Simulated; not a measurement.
# O6Ba2MoMn, PBE: a self-consistent calculation at fixed positions

Program: an electronic-structure code (development build), plane waves with its own PAW datasets. The cell is a slab in vacuum. It was generated, and needn't be a real material.

## Input

Lengths are in Å, energies in eV and positions fractional. Keys for the starting density, mixing and convergence are left out.

```yaml
crystal:
  lattice:
    - [5.668684, 0.0, 0.0]
    - [2.896474, -5.067083, 0.0]
    - [0.0, 0.0, 14.780715]
  atoms:
    - { symbol: O, position: [0.453658, 0.463135, 0.19401] }
    - { symbol: O, position: [0.308642, 0.764822, 0.041814] }
    - { symbol: O, position: [0.773798, 0.795049, 0.041329] }
    - { symbol: O, position: [0.945767, 0.487518, 0.184185] }
    - { symbol: O, position: [0.771458, 0.323562, 0.044985] }
    - { symbol: O, position: [0.453899, 0.933228, 0.19217] }
    - { symbol: Ba, position: [0.26403, 0.312322, 0.045085] }
    - { symbol: Ba, position: [0.934654, 0.948849, 0.198627] }
    - { symbol: Mo, position: [0.623174, 0.623817, 0.115787] }
    - { symbol: Mn, position: [0.282157, 0.294324, 0.276488] }
kpoints:
  mp_grid: { grid: [4, 4, 1], shift: [0.0, 0.0, 0.0] }
magnetization:
  spin_polarized: false
scf:
  occupations: { method: fermi_dirac }
  lower_state_search: "off"
hamiltonian:
  pseudopotentials: { kind: paw }
  xc: pbe
basis:
  ecutwfc: 420
```

## Result

- Free energy: -24159.2853 eV per cell, -2415.9285 eV per atom (its zero depends on the PAW datasets)
- Energy extrapolated to zero smearing: -24159.0952 eV per cell
- Valence electrons: 85
- k-points at the start of the run: 10
- Spin: not polarised

Electrons near each atom are the smooth valence density's integral over a sphere (radii in Å: O 0.95, Ba 1.40, Mo 1.40, Mn 1.40). The spheres may overlap, only waves up to 11 Å⁻¹ are summed, and the values aren't ionic charges.

| Atom | Electrons |
|---|---|
| O 1 | 5.63 |
| O 2 | 5.61 |
| O 3 | 5.59 |
| O 4 | 5.71 |
| O 5 | 5.66 |
| O 6 | 5.65 |
| Ba 7 | 7.38 |
| Ba 8 | 7.37 |
| Mo 9 | 13.86 |
| Mn 10 | 14.07 |

Long-wave Fourier components of the smooth valence density, as its integral over the cell times exp(-iG·r), in electrons:

| h k l | d, Å | Re | Im |
|---|---|---|---|
| 0 0 1 | 14.781 | 43.8 | -56.4 |
| 0 0 2 | 7.390 | -8.92 | -37.9 |
| 0 1 0 | 5.067 | -13.8 | -2.12 |
| 1 1 0 | 4.973 | -11.9 | -3.96 |
| 0 0 3 | 4.927 | -4.53 | -3.47 |
| 1 0 0 | 4.921 | -10.8 | -4.26 |
| 0 1 1 | 4.793 | -12.9 | 17.6 |
| 0 1 -1 | 4.793 | -2.96 | -0.50 |
| 1 1 1 | 4.713 | 0.52 | 1.91 |
| 1 1 -1 | 4.713 | 0.98 | -19.9 |
| 1 0 1 | 4.669 | -12.2 | 15.1 |
| 1 0 -1 | 4.669 | 0.66 | 0.05 |
| 0 1 2 | 4.179 | 11.8 | 18.7 |
| 0 1 -2 | 4.179 | -11.6 | 2.73 |

This state isn't known to be the ground state.
